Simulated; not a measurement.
# Hf2Si2S2, PBE: a self-consistent calculation at fixed positions

Program: an electronic-structure code (development build), plane waves with its own PAW datasets. The cell is a known structure type with other elements put in, then strained and with its atoms displaced. It was generated, and needn't be a real material.

## Input

Lengths are in Å, energies in eV and positions fractional. Keys for the starting density, mixing and convergence are left out.

```yaml
crystal:
  lattice:
    - [3.625558, -0.011855, -0.029668]
    - [-0.011855, 3.604219, 0.006043]
    - [-0.067999, 0.013851, 8.207451]
  atoms:
    - { symbol: Hf, position: [0.981345, 0.496551, 0.255635] }
    - { symbol: Hf, position: [0.49455, 0.993476, 0.740132] }
    - { symbol: Si, position: [0.001041, 0.005387, 0.003848] }
    - { symbol: Si, position: [0.494338, 0.491803, 0.006019] }
    - { symbol: S, position: [0.004986, 0.501343, 0.611108] }
    - { symbol: S, position: [0.484915, 0.009577, 0.382517] }
kpoints:
  mp_grid: { grid: [5, 5, 3], shift: [0.5, 0.5, 0.5] }
magnetization:
  spin_polarized: false
scf:
  occupations: { method: methfessel_paxton, width: 0.0803 }
  lower_state_search: "off"
hamiltonian:
  pseudopotentials: { kind: paw }
  xc: pbe
basis:
  ecutwfc: 420
```

## Result

- Free energy: -34524.8720 eV per cell, -5754.1453 eV per atom (its zero depends on the PAW datasets)
- Energy extrapolated to zero smearing: -34524.8725 eV per cell
- Valence electrons: 72
- k-points at the start of the run: 38
- Spin: not polarised

Electrons near each atom are the smooth valence density's integral over a sphere (radii in Å: Hf 1.40, Si 1.40, S 1.32). The spheres may overlap, only waves up to 11 Å⁻¹ are summed, and the values aren't ionic charges.

| Atom | Electrons |
|---|---|
| Hf 1 | 23.95 |
| Hf 2 | 23.86 |
| Si 3 | 3.59 |
| Si 4 | 3.60 |
| S 5 | 5.36 |
| S 6 | 5.36 |

Long-wave Fourier components of the smooth valence density, as the integral over the cell of the density times exp(-iG·r), in electrons:

| h k l | d, Å | Re | Im |
|---|---|---|---|
| 0 0 1 | 8.207 | -3.65 | -0.41 |
| 0 0 2 | 4.103 | -35.6 | -1.30 |
| 1 0 0 | 3.625 | -0.08 | 1.10 |
| 0 1 0 | 3.604 | -0.04 | 0.05 |
| 1 0 -1 | 3.336 | -2.26 | 32.9 |
| 0 1 1 | 3.304 | -1.72 | 32.7 |
| 1 0 1 | 3.296 | 3.06 | -32.3 |
| 0 1 -1 | 3.296 | 0.90 | -32.7 |
| 1 0 -2 | 2.739 | 0.24 | -0.08 |
| 0 0 3 | 2.736 | 8.45 | 0.18 |
| 0 1 2 | 2.712 | 0.19 | 0.91 |
| 0 1 -2 | 2.704 | -0.32 | -1.65 |
| 1 0 2 | 2.695 | 0.12 | -2.59 |
| 1 -1 0 | 2.564 | -33.4 | -1.61 |

This state isn't known to be the ground state.
